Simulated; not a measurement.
# OH2, a composed functional: a self-consistent calculation at fixed positions

Program: an electronic-structure code (development build), plane waves with its own PAW datasets. The system is an isolated atom, molecule or cluster in a periodic box.

## Input

Lengths are in Å, energies in eV and positions fractional. Keys for the starting density, mixing and convergence are left out.

```yaml
crystal:
  lattice:
    - [9.690385, 0.0, 0.0]
    - [0.0, 9.576713, 0.0]
    - [0.0, 0.0, 9.483534]
  atoms:
    - { symbol: O, position: [0.468801764, 0.548830789, 0.528727567] }
    - { symbol: H, position: [0.44587679, 0.451169211, 0.544397899] }
    - { symbol: H, position: [0.55412321, 0.544364853, 0.455602101] }
kpoints:
  mp_grid: { grid: [1, 1, 1], shift: [0.0, 0.0, 0.0] }
magnetization:
  spin_polarized: false
scf:
  occupations: { method: fermi_dirac, width: 0.0245 }
  lower_state_search: "off"
hamiltonian:
  pseudopotentials: { kind: paw }
  xc: { exchange: r2scan, correlation: pbe }
basis:
  ecutwfc: 500
```

## Result

- Free energy: -600.2533 eV per cell, -200.0844 eV per atom (its zero depends on the PAW datasets)
- Energy extrapolated to zero smearing: -600.2533 eV per cell
- Valence electrons: 8
- k-points at the start of the run: 1
- Spin: not polarised

Electrons near each atom are the smooth valence density's integral over a sphere (radii in Å: O 0.95, H 0.66). The spheres may overlap, only waves up to 11 Å⁻¹ are summed, and the values aren't ionic charges.

| Atom | Electrons |
|---|---|
| O 1 | 5.89 |
| H 2 | 1.05 |
| H 3 | 0.81 |

Long-wave Fourier components of the smooth valence density, as its integral over the cell times exp(-iG·r), in electrons:

| h k l | d, Å | Re | Im |
|---|---|---|---|
| 1 0 0 | 9.690 | -7.51 | -1.24 |
| 0 1 0 | 9.577 | -7.35 | 1.91 |
| 0 0 1 | 9.483 | -7.53 | 1.14 |
| 1 1 0 | 6.812 | 7.17 | -0.67 |
| 1 -1 0 | 6.812 | 6.64 | 2.93 |
| 1 0 1 | 6.778 | 7.35 | 0.09 |
| 1 0 -1 | 6.778 | 6.79 | 2.25 |
| 0 1 1 | 6.739 | 6.68 | -2.84 |
| 0 1 -1 | 6.739 | 7.17 | -0.76 |
| 1 1 1 | 5.532 | -6.78 | 1.67 |
| 1 1 -1 | 5.532 | -6.73 | -0.42 |
| 1 -1 1 | 5.532 | -6.76 | -1.84 |
| 1 -1 -1 | 5.532 | -5.76 | -3.71 |
| 2 0 0 | 4.845 | 6.22 | 2.17 |

This state isn't known to be the ground state.
